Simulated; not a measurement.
# Y2S2, r2SCAN0: a self-consistent calculation at fixed positions

Program: an electronic-structure code (development build), plane waves with its own PAW datasets. The cell is strained, with displaced atoms. It was generated, and needn't be a real material.

## Input

Lengths are in Å, energies in eV and positions fractional. Keys for the starting density, mixing and convergence are left out.

```yaml
crystal:
  lattice:
    - [-2.761972, 0.091013, 2.774857]
    - [2.73531, 0.026898, 2.748195]
    - [-0.064115, 5.535029, 0.11791]
  atoms:
    - { symbol: "Y", position: [0.00181, 0.989501, 0.493437] }
    - { symbol: "Y", position: [0.52973, 0.454872, 0.02897] }
    - { symbol: S, position: [0.992229, 0.988323, 0.991364] }
    - { symbol: S, position: [0.491956, 0.471329, 0.47843] }
kpoints:
  mp_grid: { grid: [3, 3, 2], shift: [0, 0, 0] }
magnetization:
  spin_polarized: false
scf:
  occupations: { method: gaussian, width: 0.0159 }
hamiltonian:
  pseudopotentials: { kind: paw }
  xc: r2scan0
basis:
  ecutwfc: 500
```

## Result

The hybrid ran on the mesh above. Its free energy and density were then corrected to a 5×5×3 mesh, by adding the change that an r2SCAN run showed between the two meshes.

- Free energy: -9538.5516 eV per cell, -2384.6379 eV per atom (its zero depends on the PAW datasets)
- Valence electrons: 34
- k-points at the start of the run: 10
- Spin: not polarised

Electrons near each atom are the smooth valence density's integral over a sphere (radii in Å: Y 1.40, S 1.32). The spheres may overlap, only waves up to 11 Å⁻¹ are summed, and the values aren't ionic charges.

| Atom | Electrons |
|---|---|
| Y 1 | 8.92 |
| Y 2 | 9.00 |
| S 3 | 5.57 |
| S 4 | 5.60 |

Long-wave Fourier components of the smooth valence density, as its integral over the cell times exp(-iG·r), in electrons:

| h k l | d, Å | Re | Im |
|---|---|---|---|
| 0 0 1 | 5.530 | -0.10 | -2.29 |
| 1 0 0 | 3.912 | 0.10 | 1.19 |
| 0 1 0 | 3.877 | 0.30 | -1.88 |
| 1 0 1 | 3.266 | -5.04 | 2.84 |
| 0 1 1 | 3.195 | -5.41 | 0.15 |
| 0 1 -1 | 3.155 | -4.66 | -2.47 |
| 1 0 -1 | 3.126 | -5.21 | 0.05 |
| 0 0 2 | 2.765 | 13.6 | -0.45 |
| 1 1 0 | 2.760 | 13.9 | 1.51 |
| 1 -1 0 | 2.748 | 13.3 | -2.85 |
| 1 1 1 | 2.512 | 0.11 | -1.13 |
| 1 -1 1 | 2.484 | -0.84 | -2.33 |
| 1 -1 -1 | 2.439 | -0.08 | -0.30 |
| 1 1 -1 | 2.428 | -0.14 | 1.03 |

This state isn't known to be the ground state.
